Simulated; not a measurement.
# Cr2O2Br2, PBE: a self-consistent calculation at fixed positions

Program: an electronic-structure code (development build), plane waves with its own PAW datasets. The cell is strained, with displaced atoms. It was generated, and needn't be a real material.

## Input

Lengths are in Å, energies in eV and positions fractional. Keys for the starting density, mixing and convergence are left out.

```yaml
crystal:
  lattice:
    - [3.843833, -0.005873, -0.063271]
    - [-0.004914, 3.300366, -0.048427]
    - [-0.136926, -0.125264, 8.398881]
  atoms:
    - { symbol: Cr, position: [0.209824, 0.195012, 0.109918] }
    - { symbol: Cr, position: [0.701795, 0.782434, 0.903499] }
    - { symbol: O, position: [0.229127, 0.726189, 0.933721] }
    - { symbol: O, position: [0.780971, 0.295524, 0.028094] }
    - { symbol: Br, position: [0.22292, 0.696013, 0.335198] }
    - { symbol: Br, position: [0.800113, 0.247821, 0.689556] }
kpoints:
  mp_grid: { grid: [5, 6, 2], shift: [0.5, 0.5, 0.0] }
magnetization:
  spin_polarized: false
scf:
  occupations: { method: fermi_dirac }
  lower_state_search: "off"
hamiltonian:
  pseudopotentials: { kind: paw }
  xc: pbe
basis:
  ecutwfc: 420
```

## Result

- Free energy: -13456.9610 eV per cell, -2242.8268 eV per atom (its zero depends on the PAW datasets)
- Energy extrapolated to zero smearing: -13456.8034 eV per cell
- Valence electrons: 54
- k-points at the start of the run: 30
- Spin: not polarised

Electrons near each atom are the smooth valence density's integral over a sphere (radii in Å: Cr 1.40, O 0.95, Br 1.40). The spheres may overlap, only waves up to 11 Å⁻¹ are summed, and the values aren't ionic charges.

| Atom | Electrons |
|---|---|
| Cr 1 | 13.66 |
| Cr 2 | 14.07 |
| O 3 | 5.67 |
| O 4 | 5.74 |
| Br 5 | 6.10 |
| Br 6 | 6.13 |

Long-wave Fourier components of the smooth valence density, as its integral over the cell times exp(-iG·r), in electrons:

| h k l | d, Å | Re | Im |
|---|---|---|---|
| 0 0 1 | 8.393 | 26.3 | 0.89 |
| 0 0 2 | 4.196 | 8.81 | 2.37 |
| 1 0 0 | 3.842 | 3.07 | -0.36 |
| 1 0 -1 | 3.538 | 15.7 | 3.98 |
| 1 0 1 | 3.451 | -14.8 | -1.63 |
| 0 1 0 | 3.299 | 2.24 | 0.34 |
| 0 1 -1 | 3.102 | 10.9 | 0.33 |
| 0 1 1 | 3.040 | -5.62 | 0.18 |
| 1 0 -2 | 2.881 | 7.98 | 6.74 |
| 0 0 3 | 2.798 | 3.27 | 1.55 |
| 1 0 2 | 2.789 | -8.35 | -2.77 |
| 0 1 -2 | 2.632 | 23.2 | 2.94 |
| 0 1 2 | 2.557 | -22.4 | -0.82 |
| 1 -1 0 | 2.508 | 3.97 | 3.90 |

This state isn't known to be the ground state.
